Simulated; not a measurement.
# Li4Sb2, a composed functional: a self-consistent calculation at fixed positions

Program: an electronic-structure code (development build), plane waves with its own PAW datasets. The cell is a known structure type with other elements put in, at an estimated volume. It was generated, and needn't be a real material.

## Input

Lengths are in Å, energies in eV and positions fractional. Keys for the starting density, mixing and convergence are left out.

```yaml
crystal:
  lattice:
    - [4.548282, 0.0, 0.0]
    - [-2.274141, 3.938932, 0.0]
    - [0.0, 0.0, 5.571719]
  atoms:
    - { symbol: Li, position: [0.3333, 0.6667, 0.75] }
    - { symbol: Li, position: [0.6666, 0.3333, 0.25] }
    - { symbol: Sb, position: [0.3333, 0.6667, 0.25] }
    - { symbol: Sb, position: [0.6666, 0.3333, 0.75] }
    - { symbol: Li, position: [0.0, 0.0, 0.0] }
    - { symbol: Li, position: [0.0, 0.0, 0.5] }
kpoints:
  mp_grid: { grid: [3, 3, 2], shift: [0, 0, 0] }
magnetization:
  spin_polarized: false
scf:
  occupations: { method: methfessel_paxton, width: 0.0415 }
hamiltonian:
  pseudopotentials: { kind: paw }
  xc:
    exchange: hjs_pbesol
    correlation: pbesol
    exx: { coeff: 0.341, omega: 0.243 }
basis:
  ecutwfc: 420
```

## Result

The hybrid ran on the mesh above. Its free energy and density were then corrected to a 5×5×3 mesh, by adding the change that a PBEsol run showed between the two meshes.

- Free energy: -13702.3645 eV per cell, -2283.7274 eV per atom (its zero depends on the PAW datasets)
- Valence electrons: 42
- k-points at the start of the run: 8
- Spin: not polarised

Electrons near each atom are the smooth valence density's integral over a sphere (radii in Å: Li 1.40, Sb 1.40). The spheres may overlap, only waves up to 11 Å⁻¹ are summed, and the values aren't ionic charges.

| Atom | Electrons |
|---|---|
| Li 1 | 3.03 |
| Li 2 | 3.03 |
| Sb 3 | 13.19 |
| Sb 4 | 13.19 |
| Li 5 | 2.73 |
| Li 6 | 2.73 |

Long-wave Fourier components of the smooth valence density, as its integral over the cell times exp(-iG·r), in electrons:

| h k l | d, Å | Re | Im |
|---|---|---|---|
| 0 1 0 | 3.939 | -8.66 | 0.00 |
| 1 0 0 | 3.939 | -8.69 | 0.00 |
| 1 -1 0 | 3.939 | -8.69 | 0.00 |
| 0 1 1 | 3.216 | 12.9 | 0.00 |
| 0 1 -1 | 3.216 | -12.9 | 0.00 |
| 1 0 1 | 3.216 | -12.9 | -0.02 |
| 1 0 -1 | 3.216 | 12.9 | 0.02 |
| 1 -1 1 | 3.216 | 12.9 | 0.02 |
| 1 -1 -1 | 3.216 | -12.9 | -0.02 |
| 0 0 2 | 2.786 | -16.7 | 0.00 |
| 0 1 2 | 2.275 | 11.6 | 0.00 |
| 0 1 -2 | 2.275 | 11.6 | 0.00 |
| 1 0 2 | 2.275 | 11.6 | 0.05 |
| 1 0 -2 | 2.275 | 11.6 | 0.05 |

This state isn't known to be the ground state.
